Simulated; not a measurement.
# Er6H12, PBE: a self-consistent calculation at fixed positions

Program: an electronic-structure code (development build), plane waves with its own PAW datasets. The cell is a slab in vacuum. It was generated, and needn't be a real material.

## Input

Lengths are in Å, energies in eV and positions fractional. Keys for the starting density, mixing and convergence are left out.

```yaml
crystal:
  lattice:
    - [3.488799, 0.0, 0.0]
    - [-1.494002, 3.188602, 0.0]
    - [0.0, 0.0, 25.363709]
  atoms:
    - { symbol: Er, position: [0.195991, 0.845429, 0.057321] }
    - { symbol: Er, position: [0.577204, 0.424251, 0.175841] }
    - { symbol: Er, position: [0.987556, 0.057101, 0.288967] }
    - { symbol: Er, position: [0.373937, 0.678701, 0.409677] }
    - { symbol: Er, position: [0.76839, 0.296122, 0.521875] }
    - { symbol: Er, position: [0.14589, 0.939767, 0.642862] }
    - { symbol: H, position: [0.542676, 0.48013, 0.087886] }
    - { symbol: H, position: [0.963911, 0.099762, 0.204226] }
    - { symbol: H, position: [0.326439, 0.722075, 0.325283] }
    - { symbol: H, position: [0.734293, 0.35082, 0.436203] }
    - { symbol: H, position: [0.175185, 0.980806, 0.55515] }
    - { symbol: H, position: [0.526773, 0.577359, 0.667152] }
    - { symbol: H, position: [0.834572, 0.174873, 0.031832] }
    - { symbol: H, position: [0.216646, 0.754947, 0.145794] }
    - { symbol: H, position: [0.637845, 0.404162, 0.259374] }
    - { symbol: H, position: [0.021378, 0.034639, 0.375098] }
    - { symbol: H, position: [0.445815, 0.656033, 0.493497] }
    - { symbol: H, position: [0.826902, 0.264943, 0.608213] }
kpoints:
  mp_grid: { grid: [6, 6, 1], shift: [0.0, 0.5, 0.0] }
magnetization:
  spin_polarized: false
scf:
  occupations: { method: fermi_dirac }
  lower_state_search: "off"
hamiltonian:
  pseudopotentials: { kind: paw }
  xc: pbe
basis:
  ecutwfc: 420
```

## Result

- Free energy: -72715.8659 eV per cell, -4039.7703 eV per atom (its zero depends on the PAW datasets)
- Energy extrapolated to zero smearing: -72714.2500 eV per cell
- Valence electrons: 144
- k-points at the start of the run: 18
- Spin: not polarised

Electrons near each atom are the smooth valence density's integral over a sphere (radii in Å: Er 1.40, H 0.66). The spheres may overlap, only waves up to 11 Å⁻¹ are summed, and the values aren't ionic charges.

| Atom | Electrons |
|---|---|
| Er 1 | 20.06 |
| Er 2 | 20.11 |
| Er 3 | 20.08 |
| Er 4 | 20.10 |
| Er 5 | 20.10 |
| Er 6 | 20.07 |
| H 7 | 0.70 |
| H 8 | 0.71 |
| H 9 | 0.70 |
| H 10 | 0.72 |
| H 11 | 0.70 |
| H 12 | 0.70 |
| H 13 | 0.70 |
| H 14 | 0.70 |
| H 15 | 0.71 |
| H 16 | 0.69 |
| H 17 | 0.72 |
| H 18 | 0.70 |

Long-wave Fourier components of the smooth valence density, as its integral over the cell times exp(-iG·r), in electrons:

| h k l | d, Å | Re | Im |
|---|---|---|---|
| 0 0 1 | 25.364 | -31.3 | -43.7 |
| 0 0 2 | 12.682 | 10.2 | -31.0 |
| 0 0 3 | 8.455 | 6.06 | -2.72 |
| 0 0 4 | 6.341 | -6.77 | -4.36 |
| 0 0 5 | 5.073 | -0.49 | -24.6 |
| 0 0 6 | 4.227 | 11.1 | -7.20 |
| 0 0 7 | 3.623 | -10.6 | -2.90 |
| 0 1 0 | 3.189 | 11.7 | 4.28 |
| 0 0 8 | 3.171 | -19.4 | -66.5 |
| 0 1 1 | 3.164 | -2.41 | 17.5 |
| 0 1 -1 | 3.164 | 1.52 | -0.07 |
| 1 0 0 | 3.159 | 6.57 | -12.9 |
| 1 0 1 | 3.135 | 0.47 | -0.25 |
| 1 0 -1 | 3.135 | -6.66 | -16.2 |

This state isn't known to be the ground state.
